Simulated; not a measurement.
# ScPd3B, PBE: a self-consistent calculation at fixed positions

Program: an electronic-structure code (development build), plane waves with its own PAW datasets. The cell is a crystal's, with a point defect. It was generated, and needn't be a real material.

## Input

Lengths are in Å, energies in eV and positions fractional. Keys for the starting density, mixing and convergence are left out.

```yaml
crystal:
  lattice:
    - [3.982845, -0.003255, 0.003556]
    - [-0.003255, 4.035759, 0.014479]
    - [0.003556, 0.014479, 4.007155]
  atoms:
    - { symbol: Sc, position: [0.002424, 0.017352, 0.992632] }
    - { symbol: Pd, position: [0.980822, 0.486758, 0.50812] }
    - { symbol: Pd, position: [0.503363, 0.001996, 0.490516] }
    - { symbol: Pd, position: [0.501956, 0.516728, 0.990711] }
    - { symbol: B, position: [0.513601, 0.499508, 0.496108] }
kpoints:
  mp_grid: { grid: [5, 5, 5], shift: [0.0, 0.5, 0.0] }
magnetization:
  spin_polarized: false
scf:
  occupations: { method: fermi_dirac }
  lower_state_search: "off"
hamiltonian:
  pseudopotentials: { kind: paw }
  xc: pbe
basis:
  ecutwfc: 420
```

## Result

- Free energy: -23211.7372 eV per cell, -4642.3474 eV per atom (its zero depends on the PAW datasets)
- Energy extrapolated to zero smearing: -23211.6764 eV per cell
- Valence electrons: 68
- k-points at the start of the run: 63
- Spin: not polarised

Electrons near each atom are the smooth valence density's integral over a sphere (radii in Å: Sc 1.40, Pd 1.40, B 1.15). The spheres may overlap, only waves up to 11 Å⁻¹ are summed, and the values aren't ionic charges.

| Atom | Electrons |
|---|---|
| Sc 1 | 9.66 |
| Pd 2 | 17.92 |
| Pd 3 | 17.84 |
| Pd 4 | 17.86 |
| B 5 | 3.93 |

Long-wave Fourier components of the smooth valence density, as its integral over the cell times exp(-iG·r), in electrons:

| h k l | d, Å | Re | Im |
|---|---|---|---|
| 0 1 0 | 4.036 | -8.07 | -0.73 |
| 0 0 1 | 4.007 | -8.11 | 1.01 |
| 1 0 0 | 3.983 | -8.20 | 2.20 |
| 0 1 1 | 2.854 | -3.91 | 0.02 |
| 1 -1 0 | 2.837 | -3.97 | 1.15 |
| 0 1 -1 | 2.833 | -3.90 | 3.16 |
| 1 1 0 | 2.833 | -3.78 | -4.05 |
| 1 0 1 | 2.827 | -3.87 | -0.76 |
| 1 0 -1 | 2.822 | -3.75 | -2.53 |
| 1 1 1 | 2.320 | 30.9 | 0.78 |
| 1 -1 -1 | 2.320 | 31.0 | 0.84 |
| 1 -1 1 | 2.311 | 30.7 | 2.45 |
| 1 1 -1 | 2.306 | 30.3 | -0.85 |
| 0 2 0 | 2.018 | 26.6 | -1.39 |

This state isn't known to be the ground state.
